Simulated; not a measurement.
# Ru4Ge4, PBE: a self-consistent calculation at fixed positions

Program: an electronic-structure code (development build), plane waves with its own PAW datasets. The cell is a known structure type with other elements put in, at an estimated volume. It was generated, and needn't be a real material.

## Input

Lengths are in Å, energies in eV and positions fractional. Keys for the starting density, mixing and convergence are left out.

```yaml
crystal:
  lattice:
    - [5.455677, 0.0, 0.0]
    - [0.0, 3.528311, 0.0]
    - [0.0, 0.0, 5.77762]
  atoms:
    - { symbol: Ru, position: [0.0053, 0.25, 0.1942] }
    - { symbol: Ru, position: [0.4947, 0.75, 0.6942] }
    - { symbol: Ru, position: [0.5053, 0.25, 0.3058] }
    - { symbol: Ru, position: [0.9947, 0.75, 0.8058] }
    - { symbol: Ge, position: [0.1949, 0.25, 0.5915] }
    - { symbol: Ge, position: [0.3051, 0.75, 0.0915] }
    - { symbol: Ge, position: [0.6949, 0.25, 0.9085] }
    - { symbol: Ge, position: [0.8051, 0.75, 0.4085] }
kpoints:
  mp_grid: { grid: [4, 5, 3], shift: [0.5, 0.5, 0.5] }
magnetization:
  spin_polarized: false
scf:
  occupations: { method: cold, width: 0.0914 }
  lower_state_search: "off"
hamiltonian:
  pseudopotentials: { kind: paw }
  xc: pbe
basis:
  ecutwfc: 420
```

## Result

- Free energy: -40694.3897 eV per cell, -5086.7987 eV per atom (its zero depends on the PAW datasets)
- Energy extrapolated to zero smearing: -40694.3893 eV per cell
- Valence electrons: 120
- k-points at the start of the run: 12
- Spin: not polarised

Electrons near each atom are the smooth valence density's integral over a sphere (radii in Å: Ru 1.40, Ge 1.40). The spheres may overlap, only waves up to 11 Å⁻¹ are summed, and the values aren't ionic charges.

| Atom | Electrons |
|---|---|
| Ru 1 | 15.66 |
| Ru 2 | 15.66 |
| Ru 3 | 15.66 |
| Ru 4 | 15.66 |
| Ge 5 | 13.65 |
| Ge 6 | 13.65 |
| Ge 7 | 13.65 |
| Ge 8 | 13.65 |

Long-wave Fourier components of the smooth valence density, as the integral over the cell of the density times exp(-iG·r), in electrons:

| h k l | d, Å | Re | Im |
|---|---|---|---|
| 1 0 1 | 3.967 | 3.68 | 0.00 |
| 1 0 -1 | 3.967 | 3.68 | 0.00 |
| 0 1 1 | 3.011 | -15.4 | 0.00 |
| 0 1 -1 | 3.011 | 15.4 | 0.00 |
| 0 0 2 | 2.889 | -13.2 | 0.00 |
| 2 0 0 | 2.728 | 7.12 | 0.00 |
| 1 1 1 | 2.636 | 27.8 | 0.00 |
| 1 1 -1 | 2.636 | 27.8 | 0.00 |
| 1 -1 1 | 2.636 | -27.8 | 0.00 |
| 1 -1 -1 | 2.636 | -27.8 | 0.00 |
| 1 0 2 | 2.553 | -30.6 | 0.00 |
| 1 0 -2 | 2.553 | 30.6 | 0.00 |
| 2 0 1 | 2.467 | 9.99 | 0.00 |
| 2 0 -1 | 2.467 | -9.99 | 0.00 |

This state isn't known to be the ground state.
